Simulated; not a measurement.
# BeF, HSE06: a self-consistent calculation at fixed positions

Program: an electronic-structure code (development build), plane waves with its own PAW datasets. The cell is a known structure type with other elements put in, at an estimated volume. It was generated, and needn't be a real material.

## Input

Lengths are in Å, energies in eV and positions fractional. Keys for the starting density, mixing and convergence are left out.

```yaml
crystal:
  lattice:
    - [0.0, 1.963707, 1.963707]
    - [1.963707, 0.0, 1.963707]
    - [1.963707, 1.963707, 0.0]
  atoms:
    - { symbol: Be, position: [0.0, 0.0, 0.0] }
    - { symbol: F, position: [0.5, 0.5, 0.5] }
kpoints:
  mp_grid: { grid: [5, 5, 5], shift: [0, 0, 0] }
magnetization:
  spin_polarized: false
scf:
  occupations: { method: fermi_dirac }
hamiltonian:
  pseudopotentials: { kind: paw }
  xc: hse06
basis:
  ecutwfc: 420
```

## Result

The hybrid ran on the mesh above. Its free energy and density were then corrected to a 8×8×8 mesh, by adding the change that a PBE run showed between the two meshes.

- Free energy: -898.5421 eV per cell, -449.2711 eV per atom (its zero depends on the PAW datasets)
- Valence electrons: 9
- k-points at the start of the run: 10
- Spin: not polarised

Electrons near each atom are the smooth valence density's integral over a sphere (radii in Å: Be 1.31, F 0.96). The spheres may overlap, only waves up to 11 Å⁻¹ are summed, and the values aren't ionic charges.

| Atom | Electrons |
|---|---|
| Be 1 | 2.17 |
| F 2 | 6.81 |

Long-wave Fourier components of the smooth valence density, as its integral over the cell times exp(-iG·r), in electrons:

| h k l | d, Å | Re | Im |
|---|---|---|---|
| 0 0 1 | 2.268 | -4.36 | 0.00 |
| 0 1 0 | 2.268 | -4.36 | 0.00 |
| 1 0 0 | 2.268 | -4.36 | 0.00 |
| 1 1 1 | 2.268 | -4.36 | 0.00 |
| 0 1 1 | 1.964 | 3.88 | 0.00 |
| 1 0 1 | 1.964 | 3.88 | 0.00 |
| 1 1 0 | 1.964 | 3.88 | 0.00 |
| 1 2 1 | 1.389 | 2.27 | 0.00 |
| 2 1 1 | 1.389 | 2.27 | 0.00 |
| 0 1 -1 | 1.389 | 2.27 | 0.00 |
| 1 0 -1 | 1.389 | 2.27 | 0.00 |
| 1 1 2 | 1.389 | 2.27 | 0.00 |
| 1 -1 0 | 1.389 | 2.27 | 0.00 |
| 0 1 2 | 1.184 | -1.66 | 0.00 |

This state isn't known to be the ground state.
